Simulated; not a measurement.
# CrZr7O16, PBE: a self-consistent calculation at fixed positions

Program: an electronic-structure code (development build), plane waves with its own PAW datasets. The cell is a crystal's, with a point defect. It was generated, and needn't be a real material.

## Input

Lengths are in Å, energies in eV and positions fractional. Keys for the starting density, mixing and convergence are left out.

```yaml
crystal:
  lattice:
    - [0.0, 5.1614818, 5.1614818]
    - [5.1614818, 0.0, 5.1614818]
    - [5.1614818, 5.1614818, 0.0]
  atoms:
    - { symbol: Cr, position: [0.0, 0.0, 0.0] }
    - { symbol: Zr, position: [0.0, 0.0, 0.5] }
    - { symbol: Zr, position: [0.0, 0.5, 0.0] }
    - { symbol: Zr, position: [0.0, 0.5, 0.5] }
    - { symbol: Zr, position: [0.5, 0.0, 0.0] }
    - { symbol: Zr, position: [0.5, 0.0, 0.5] }
    - { symbol: Zr, position: [0.5, 0.5, 0.0] }
    - { symbol: Zr, position: [0.5, 0.5, 0.5] }
    - { symbol: O, position: [0.125, 0.125, 0.125] }
    - { symbol: O, position: [0.125, 0.125, 0.625] }
    - { symbol: O, position: [0.125, 0.625, 0.125] }
    - { symbol: O, position: [0.125, 0.625, 0.625] }
    - { symbol: O, position: [0.625, 0.125, 0.125] }
    - { symbol: O, position: [0.625, 0.125, 0.625] }
    - { symbol: O, position: [0.625, 0.625, 0.125] }
    - { symbol: O, position: [0.625, 0.625, 0.625] }
    - { symbol: O, position: [0.375, 0.375, 0.375] }
    - { symbol: O, position: [0.375, 0.375, 0.875] }
    - { symbol: O, position: [0.375, 0.875, 0.375] }
    - { symbol: O, position: [0.375, 0.875, 0.875] }
    - { symbol: O, position: [0.875, 0.375, 0.375] }
    - { symbol: O, position: [0.875, 0.375, 0.875] }
    - { symbol: O, position: [0.875, 0.875, 0.375] }
    - { symbol: O, position: [0.875, 0.875, 0.875] }
kpoints:
  mp_grid: { grid: [3, 3, 3], shift: [0.0, 0.0, 0.0] }
magnetization:
  spin_polarized: true
  initial_magnetization: 1.0
scf:
  occupations: { method: gaussian, width: 0.0296 }
hamiltonian:
  pseudopotentials: { kind: paw }
  xc: pbe
basis:
  ecutwfc: 420
total_charge: 1
```

## Result

- Free energy: -41788.5640 eV per cell, -1741.1902 eV per atom (its zero depends on the PAW datasets)
- Energy extrapolated to zero smearing: -41788.5625 eV per cell
- Valence electrons: 193
- k-points at the start of the run: 4
- Spin: collinear
- Total spin moment of the cell: about -1.9 μB

Electrons near each atom are the smooth valence density's integral over a sphere (radii in Å: Cr 1.40, Zr 1.40, O 0.95). The spheres may overlap, only waves up to 11 Å⁻¹ are summed, and the values aren't ionic charges. The spin moments are the program's own, from other spheres that don't overlap.

| Atom | Electrons | Spin moment, μB |
|---|---|---|
| Cr 1 | 12.90 | -2.16 |
| Zr 2 | 10.01 | 0.00 |
| Zr 3 | 10.01 | 0.00 |
| Zr 4 | 10.01 | 0.00 |
| Zr 5 | 10.01 | 0.00 |
| Zr 6 | 10.01 | 0.00 |
| Zr 7 | 10.01 | 0.00 |
| Zr 8 | 10.00 | 0.00 |
| O 9 | 5.67 | 0.06 |
| O 10 | 5.67 | 0.06 |
| O 11 | 5.67 | 0.06 |
| O 12 | 5.73 | 0.01 |
| O 13 | 5.67 | 0.06 |
| O 14 | 5.73 | 0.01 |
| O 15 | 5.73 | 0.01 |
| O 16 | 5.73 | 0.01 |
| O 17 | 5.73 | 0.01 |
| O 18 | 5.73 | 0.01 |
| O 19 | 5.73 | 0.01 |
| O 20 | 5.67 | 0.06 |
| O 21 | 5.73 | 0.01 |
| O 22 | 5.67 | 0.06 |
| O 23 | 5.67 | 0.06 |
| O 24 | 5.67 | 0.06 |

Long-wave Fourier components of the smooth valence density, as its integral over the cell times exp(-iG·r), in electrons:

| h k l | d, Å | Re | Im |
|---|---|---|---|
| 0 0 1 | 5.960 | 2.67 | 0.00 |
| 0 1 0 | 5.960 | 2.67 | 0.00 |
| 1 0 0 | 5.960 | 2.67 | 0.00 |
| 1 1 1 | 5.960 | 2.67 | 0.00 |
| 0 1 1 | 5.162 | 2.85 | 0.00 |
| 1 0 1 | 5.162 | 2.85 | 0.00 |
| 1 1 0 | 5.162 | 2.85 | 0.00 |
| 0 1 -1 | 3.650 | 3.13 | 0.00 |
| 1 0 -1 | 3.650 | 3.13 | 0.00 |
| 1 1 2 | 3.650 | 3.13 | 0.00 |
| 1 2 1 | 3.650 | 3.13 | 0.00 |
| 1 -1 0 | 3.650 | 3.13 | 0.00 |
| 2 1 1 | 3.650 | 3.13 | 0.00 |
| 0 1 2 | 3.112 | 3.38 | 0.00 |

This state isn't known to be the ground state.
